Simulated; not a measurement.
# Ir12Hf4B16, r2SCAN: a self-consistent calculation at fixed positions

Program: an electronic-structure code (development build), plane waves with its own PAW datasets. The cell is strained, with displaced atoms. It was generated, and needn't be a real material.

## Input

Lengths are in Å, energies in eV and positions fractional. Keys for the starting density, mixing and convergence are left out.

```yaml
crystal:
  lattice:
    - [7.369634, -0.028102, 0.079662]
    - [-3.672351, 6.650974, 3.475432]
    - [0.073604, -0.03316, 7.092688]
  atoms:
    - { symbol: Ir, position: [0.09179, 0.325031, 0.451716] }
    - { symbol: Ir, position: [0.074768, 0.3243, 0.957033] }
    - { symbol: Ir, position: [0.768992, 0.115728, 0.281042] }
    - { symbol: Ir, position: [0.759026, 0.091366, 0.818944] }
    - { symbol: Ir, position: [0.674125, 0.753548, 0.254986] }
    - { symbol: Ir, position: [0.651584, 0.735954, 0.735315] }
    - { symbol: Ir, position: [0.936293, 0.674964, 0.030268] }
    - { symbol: Ir, position: [0.934198, 0.698376, 0.545175] }
    - { symbol: Ir, position: [0.291176, 0.941733, 0.146063] }
    - { symbol: Ir, position: [0.221661, 0.907199, 0.671107] }
    - { symbol: Ir, position: [0.311324, 0.237453, 0.246497] }
    - { symbol: Ir, position: [0.326788, 0.269036, 0.73676] }
    - { symbol: Hf, position: [0.332043, 0.704101, 0.044135] }
    - { symbol: Hf, position: [0.356261, 0.652638, 0.55136] }
    - { symbol: Hf, position: [0.681166, 0.357868, 0.461281] }
    - { symbol: Hf, position: [0.660584, 0.344671, 0.969434] }
    - { symbol: B, position: [0.989863, 0.981707, 0.0274] }
    - { symbol: B, position: [0.968607, 0.987801, 0.491177] }
    - { symbol: B, position: [0.005483, 0.990327, 0.254714] }
    - { symbol: B, position: [0.004592, 0.980395, 0.747397] }
    - { symbol: B, position: [0.418677, 0.429127, 0.40003] }
    - { symbol: B, position: [0.409466, 0.447099, 0.882258] }
    - { symbol: B, position: [0.968896, 0.389761, 0.193692] }
    - { symbol: B, position: [0.950914, 0.404358, 0.679604] }
    - { symbol: B, position: [0.551204, 0.956759, 0.130477] }
    - { symbol: B, position: [0.557424, 0.97481, 0.632726] }
    - { symbol: B, position: [0.626612, 0.560425, 0.098059] }
    - { symbol: B, position: [0.624005, 0.560945, 0.585389] }
    - { symbol: B, position: [0.037061, 0.590613, 0.314024] }
    - { symbol: B, position: [0.063356, 0.601305, 0.855004] }
    - { symbol: B, position: [0.41149, 0.058558, 0.337848] }
    - { symbol: B, position: [0.447861, 0.060392, 0.866122] }
kpoints:
  mp_grid: { grid: [3, 3, 3], shift: [0.5, 0.5, 0.5] }
magnetization:
  spin_polarized: false
scf:
  occupations: { method: fermi_dirac }
  lower_state_search: "off"
hamiltonian:
  pseudopotentials: { kind: paw }
  xc: r2scan
basis:
  ecutwfc: 500
```

## Result

- Free energy: -208829.5966 eV per cell, -6525.9249 eV per atom (its zero depends on the PAW datasets)
- Energy extrapolated to zero smearing: -208829.4413 eV per cell
- Valence electrons: 356
- k-points at the start of the run: 14
- Spin: not polarised

Electrons near each atom are the smooth valence density's integral over a sphere (radii in Å: Ir 1.40, Hf 1.40, B 1.15). The spheres may overlap, only waves up to 11 Å⁻¹ are summed, and the values aren't ionic charges.

| Atom | Electrons |
|---|---|
| Ir 1 | 16.49 |
| Ir 2 | 16.55 |
| Ir 3 | 16.58 |
| Ir 4 | 16.41 |
| Ir 5 | 16.51 |
| Ir 6 | 16.59 |
| Ir 7 | 16.78 |
| Ir 8 | 16.56 |
| Ir 9 | 17.03 |
| Ir 10 | 16.62 |
| Ir 11 | 16.66 |
| Ir 12 | 16.57 |
| Hf 13 | 24.34 |
| Hf 14 | 24.22 |
| Hf 15 | 24.27 |
| Hf 16 | 24.27 |
| B 17 | 3.06 |
| B 18 | 3.26 |
| B 19 | 3.39 |
| B 20 | 3.05 |
| B 21 | 3.30 |
| B 22 | 3.44 |
| B 23 | 3.57 |
| B 24 | 3.05 |
| B 25 | 3.67 |
| B 26 | 2.89 |
| B 27 | 3.11 |
| B 28 | 3.54 |
| B 29 | 3.08 |
| B 30 | 3.43 |
| B 31 | 3.57 |
| B 32 | 3.47 |

Long-wave Fourier components of the smooth valence density, as the integral over the cell of the density times exp(-iG·r), in electrons:

| h k l | d, Å | Re | Im |
|---|---|---|---|
| 0 1 0 | 6.653 | -22.4 | 0.34 |
| 1 -1 0 | 6.466 | -15.8 | -3.12 |
| 1 0 0 | 6.426 | -19.2 | -1.07 |
| 0 0 1 | 6.282 | 3.92 | -0.38 |
| 0 1 1 | 6.234 | 3.65 | -6.99 |
| 1 0 1 | 5.164 | 2.10 | -2.23 |
| 1 -1 -1 | 5.056 | -17.5 | -9.88 |
| 1 -1 1 | 4.103 | -18.2 | 1.74 |
| 1 1 1 | 4.056 | -8.28 | 6.91 |
| 1 0 -1 | 4.029 | -3.58 | -1.62 |
| 1 -2 -1 | 4.023 | -6.80 | 22.9 |
| 1 -2 0 | 3.812 | 9.14 | 4.67 |
| 1 1 0 | 3.788 | 24.3 | -12.4 |
| 0 1 -1 | 3.776 | 16.3 | 4.34 |

This state isn't known to be the ground state.
